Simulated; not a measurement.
# SbFe2B2, a composed functional: a self-consistent calculation at fixed positions

Program: an electronic-structure code (development build), plane waves with its own PAW datasets. The cell is a known structure type with other elements put in, at an estimated volume. It was generated, and needn't be a real material.

## Input

Lengths are in Å, energies in eV and positions fractional. Keys for the starting density, mixing and convergence are left out.

```yaml
crystal:
  lattice:
    - [0.0, 3.543719, 0.0]
    - [3.543719, 0.0, 0.0]
    - [1.771859, 1.771859, -4.736124]
  atoms:
    - { symbol: Sb, position: [0.0, 0.0, 0.0] }
    - { symbol: Fe, position: [0.75, 0.25, 0.5] }
    - { symbol: Fe, position: [0.25, 0.75, 0.5] }
    - { symbol: B, position: [0.375, 0.375, 0.25] }
    - { symbol: B, position: [0.625, 0.625, 0.75] }
kpoints:
  mp_grid: { grid: [5, 5, 4], shift: [0.5, 0.5, 0.0] }
magnetization:
  spin_polarized: false
scf:
  occupations: { method: fermi_dirac, width: 0.1053 }
  lower_state_search: "off"
hamiltonian:
  pseudopotentials: { kind: paw }
  xc: { exchange: r2scan, correlation: pbesol }
basis:
  ecutwfc: 500
```

## Result

- Free energy: -15798.6269 eV per cell, -3159.7254 eV per atom (its zero depends on the PAW datasets)
- Energy extrapolated to zero smearing: -15798.5304 eV per cell
- Valence electrons: 53
- k-points at the start of the run: 33
- Spin: not polarised

Electrons near each atom are the smooth valence density's integral over a sphere (radii in Å: Sb 1.40, Fe 1.40, B 1.15). The spheres may overlap, only waves up to 11 Å⁻¹ are summed, and the values aren't ionic charges.

| Atom | Electrons |
|---|---|
| Sb 1 | 12.97 |
| Fe 2 | 16.29 |
| Fe 3 | 16.29 |
| B 4 | 2.84 |
| B 5 | 2.84 |

Long-wave Fourier components of the smooth valence density, as its integral over the cell times exp(-iG·r), in electrons:

| h k l | d, Å | Re | Im |
|---|---|---|---|
| 0 0 1 | 4.736 | -16.1 | 0.00 |
| 0 1 0 | 3.319 | 7.29 | 0.00 |
| 0 1 1 | 3.319 | 7.28 | 0.00 |
| 1 0 0 | 3.319 | 7.29 | 0.00 |
| 1 0 1 | 3.319 | 7.28 | 0.00 |
| 1 1 1 | 2.506 | -11.0 | 0.00 |
| 1 -1 0 | 2.506 | -11.0 | 0.00 |
| 0 0 2 | 2.368 | 24.9 | 0.00 |
| 0 1 -1 | 2.357 | 8.32 | 0.00 |
| 1 0 -1 | 2.357 | 8.32 | 0.00 |
| 0 1 2 | 2.357 | 8.32 | 0.00 |
| 1 0 2 | 2.357 | 8.32 | 0.00 |
| 1 1 0 | 2.215 | 25.0 | 0.00 |
| 1 1 2 | 2.215 | 25.0 | 0.00 |

This state isn't known to be the ground state.
